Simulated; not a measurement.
# ZnCa2N2, PBEsol: a self-consistent calculation at fixed positions

Program: an electronic-structure code (development build), plane waves with its own PAW datasets. The cell matches entry 1005002 of the Crystallography Open Database, at 0.973 times its volume per atom.

## Input

Lengths are in Å, energies in eV and positions fractional. Keys for the starting density, mixing and convergence are left out.

```yaml
crystal:
  lattice:
    - [0.0, 3.551339, 0.0]
    - [3.551339, 0.0, 0.0]
    - [1.77567, 1.77567, -6.272348]
  atoms:
    - { symbol: Zn, position: [0.0, 0.0, 0.0] }
    - { symbol: Ca, position: [0.336, 0.336, 0.328] }
    - { symbol: Ca, position: [0.664, 0.664, 0.672] }
    - { symbol: "N", position: [0.1455, 0.1455, 0.709] }
    - { symbol: "N", position: [0.8545, 0.8545, 0.291] }
kpoints:
  mp_grid: { grid: [5, 5, 3], shift: [0.5, 0.5, 0.5] }
magnetization:
  spin_polarized: false
scf:
  occupations: { method: fermi_dirac, width: 0.0475 }
  lower_state_search: "off"
hamiltonian:
  pseudopotentials: { kind: paw }
  xc: pbesol
basis:
  ecutwfc: 420
```

## Result

- Free energy: -7629.2689 eV per cell, -1525.8538 eV per atom (its zero depends on the PAW datasets)
- Energy extrapolated to zero smearing: -7629.2689 eV per cell
- Valence electrons: 42
- k-points at the start of the run: 24
- Spin: not polarised

Electrons near each atom are the smooth valence density's integral over a sphere (radii in Å: Zn 1.40, Ca 1.40, N 1.02). The spheres may overlap, only waves up to 11 Å⁻¹ are summed, and the values aren't ionic charges.

| Atom | Electrons |
|---|---|
| Zn 1 | 12.03 |
| Ca 2 | 8.64 |
| Ca 3 | 8.64 |
| N 4 | 4.81 |
| N 5 | 4.81 |

Long-wave Fourier components of the smooth valence density, as the integral over the cell of the density times exp(-iG·r), in electrons:

| h k l | d, Å | Re | Im |
|---|---|---|---|
| 0 0 1 | 6.272 | 0.39 | 0.00 |
| 0 1 0 | 3.417 | 7.31 | 0.00 |
| 0 1 1 | 3.417 | 7.31 | 0.00 |
| 1 0 0 | 3.417 | 7.31 | 0.00 |
| 1 0 1 | 3.417 | 7.31 | 0.00 |
| 0 0 2 | 3.136 | -4.53 | 0.00 |
| 0 1 2 | 2.707 | 12.4 | 0.00 |
| 0 1 -1 | 2.707 | 12.4 | 0.00 |
| 1 0 2 | 2.707 | 12.4 | 0.00 |
| 1 0 -1 | 2.707 | 12.4 | 0.00 |
| 1 1 1 | 2.511 | 22.8 | 0.00 |
| 1 -1 0 | 2.511 | 22.8 | 0.00 |
| 1 1 0 | 2.331 | 1.60 | 0.00 |
| 1 1 2 | 2.331 | 1.60 | 0.00 |

This state isn't known to be the ground state.
